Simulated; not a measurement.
# HoN, r2SCAN with spin-orbit coupling: a self-consistent calculation at fixed positions

Program: an electronic-structure code (development build), plane waves with its own PAW datasets. The cell matches entry 9008644 of the Crystallography Open Database, at 1.019 times its volume per atom.

## Input

Lengths are in Å, energies in eV and positions fractional. Keys for the starting density, mixing and convergence are left out.

```yaml
crystal:
  lattice:
    - [0.0, 2.452343, 2.452343]
    - [2.452343, 0.0, 2.452343]
    - [2.452343, 2.452343, 0.0]
  atoms:
    - { symbol: Ho, position: [0.0, 0.0, 0.0], spin: 4, spin_axis: [-0.46044, -0.06981, 0.88494] }
    - { symbol: "N", position: [0.5, 0.5, 0.5] }
kpoints:
  mp_grid: { grid: [6, 6, 6], shift: [0.0, 0.0, 0.0] }
magnetization:
  noncollinear: true
  spin_orbit: true
scf:
  occupations: { method: fermi_dirac }
hamiltonian:
  pseudopotentials: { kind: paw_fr }
  xc: r2scan
basis:
  ecutwfc: 500
```

## Result

- Free energy: -11699.5294 eV per cell, -5849.7647 eV per atom (its zero depends on the PAW datasets)
- Energy extrapolated to zero smearing: -11699.5279 eV per cell
- Valence electrons: 26
- k-points at the start of the run: 112
- Spin: spinor wavefunctions
- Total spin moment of the cell: about (-1.8, -0.3, 3.5) μB

Electrons near each atom are the smooth valence density's integral over a sphere (radii in Å: Ho 1.40, N 1.02). The spheres may overlap, only waves up to 11 Å⁻¹ are summed, and the values aren't ionic charges. The spin moments are the program's own, under a smooth weight round each atom that overlaps its neighbours', so an atom can show some of a neighbour's spin and they needn't add up to the total.

| Atom | Electrons | Spin moment (x, y, z), μB |
|---|---|---|
| Ho 1 | 18.89 | -1.75, -0.27, 3.37 |
| N 2 | 4.85 | -0.02, 0.00, 0.05 |

Long-wave Fourier components of the smooth valence density, as its integral over the cell times exp(-iG·r), in electrons:

| h k l | d, Å | Re | Im |
|---|---|---|---|
| 0 0 1 | 2.832 | 9.54 | 0.00 |
| 0 1 0 | 2.832 | 9.54 | 0.00 |
| 1 0 0 | 2.832 | 9.54 | 0.00 |
| 1 1 1 | 2.832 | 9.54 | 0.00 |
| 0 1 1 | 2.452 | 14.4 | 0.00 |
| 1 0 1 | 2.452 | 14.4 | 0.00 |
| 1 1 0 | 2.452 | 14.4 | 0.00 |
| 0 1 -1 | 1.734 | 9.07 | 0.00 |
| 1 0 -1 | 1.734 | 9.07 | 0.00 |
| 1 1 2 | 1.734 | 9.07 | 0.00 |
| 1 2 1 | 1.734 | 9.07 | 0.00 |
| 1 -1 0 | 1.734 | 9.07 | 0.00 |
| 2 1 1 | 1.734 | 9.07 | 0.00 |
| 1 1 -1 | 1.479 | 4.86 | 0.00 |

This state isn't known to be the ground state. An open f shell has many self-consistent states, and a run often ends in a higher one.
